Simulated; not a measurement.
# Li4Co2Ge2S8, r2SCAN: a self-consistent calculation at fixed positions

Program: an electronic-structure code (development build), plane waves with its own PAW datasets. The cell is a known structure type with other elements put in, at an estimated volume. It was generated, and needn't be a real material.

## Input

Lengths are in Å, energies in eV and positions fractional. Keys for the starting density, mixing and convergence are left out.

```yaml
crystal:
  lattice:
    - [6.305624, 0.0, 0.0]
    - [0.0, 6.678601, 0.0]
    - [0.00165, 0.0, 7.893362]
  atoms:
    - { symbol: Li, position: [0.296, 0.1626, 0.447] }
    - { symbol: Li, position: [0.796, 0.8374, 0.947] }
    - { symbol: Li, position: [0.308, 0.66, 0.207] }
    - { symbol: Li, position: [0.808, 0.34, 0.707] }
    - { symbol: Co, position: [0.7995, 0.32729, 0.2065] }
    - { symbol: Co, position: [0.2995, 0.67271, 0.7065] }
    - { symbol: Ge, position: [0.29901, 0.17253, 0.95221] }
    - { symbol: Ge, position: [0.79901, 0.82747, 0.45221] }
    - { symbol: S, position: [0.4287, 0.3297, 0.1985] }
    - { symbol: S, position: [0.9287, 0.6703, 0.6985] }
    - { symbol: S, position: [0.9231, 0.183, 0.9564] }
    - { symbol: S, position: [0.4231, 0.817, 0.4564] }
    - { symbol: S, position: [0.4177, 0.837, 0.9502] }
    - { symbol: S, position: [0.9177, 0.163, 0.4502] }
    - { symbol: S, position: [0.424, 0.342, 0.7082] }
    - { symbol: S, position: [0.924, 0.658, 0.2082] }
kpoints:
  mp_grid: { grid: [3, 3, 3], shift: [0.5, 0.0, 0.5] }
magnetization:
  spin_polarized: false
scf:
  occupations: { method: fermi_dirac, width: 0.0144 }
  lower_state_search: "off"
hamiltonian:
  pseudopotentials: { kind: paw }
  xc: r2scan
basis:
  ecutwfc: 500
```

## Result

- Free energy: -26945.3817 eV per cell, -1684.0864 eV per atom (its zero depends on the PAW datasets)
- Energy extrapolated to zero smearing: -26945.3698 eV per cell
- Valence electrons: 122
- k-points at the start of the run: 10
- Spin: not polarised

Electrons near each atom are the smooth valence density's integral over a sphere (radii in Å: Li 1.40, Co 1.39, Ge 1.40, S 1.32). The spheres may overlap, only waves up to 11 Å⁻¹ are summed, and the values aren't ionic charges.

| Atom | Electrons |
|---|---|
| Li 1 | 2.83 |
| Li 2 | 2.83 |
| Li 3 | 2.96 |
| Li 4 | 2.96 |
| Co 5 | 16.44 |
| Co 6 | 16.44 |
| Ge 7 | 12.88 |
| Ge 8 | 12.88 |
| S 9 | 5.34 |
| S 10 | 5.34 |
| S 11 | 5.33 |
| S 12 | 5.33 |
| S 13 | 5.31 |
| S 14 | 5.31 |
| S 15 | 5.30 |
| S 16 | 5.30 |

Long-wave Fourier components of the smooth valence density, as its integral over the cell times exp(-iG·r), in electrons:

| h k l | d, Å | Re | Im |
|---|---|---|---|
| 0 1 0 | 6.679 | -3.98 | 0.00 |
| 0 1 1 | 5.098 | -17.2 | -23.4 |
| 0 1 -1 | 5.098 | 17.2 | -23.4 |
| 1 0 1 | 4.927 | 25.0 | -20.1 |
| 1 0 -1 | 4.926 | -32.6 | -1.86 |
| 1 1 0 | 4.585 | 5.95 | -2.22 |
| 1 -1 0 | 4.585 | -5.95 | 2.22 |
| 1 1 1 | 3.965 | -11.6 | -8.01 |
| 1 -1 1 | 3.965 | -11.6 | -8.01 |
| 1 1 -1 | 3.964 | 4.27 | -13.0 |
| 1 -1 -1 | 3.964 | 4.27 | -13.0 |
| 0 0 2 | 3.947 | -6.49 | -1.89 |
| 0 1 2 | 3.398 | 32.2 | 21.0 |
| 0 1 -2 | 3.398 | 32.2 | -21.0 |

This state isn't known to be the ground state.
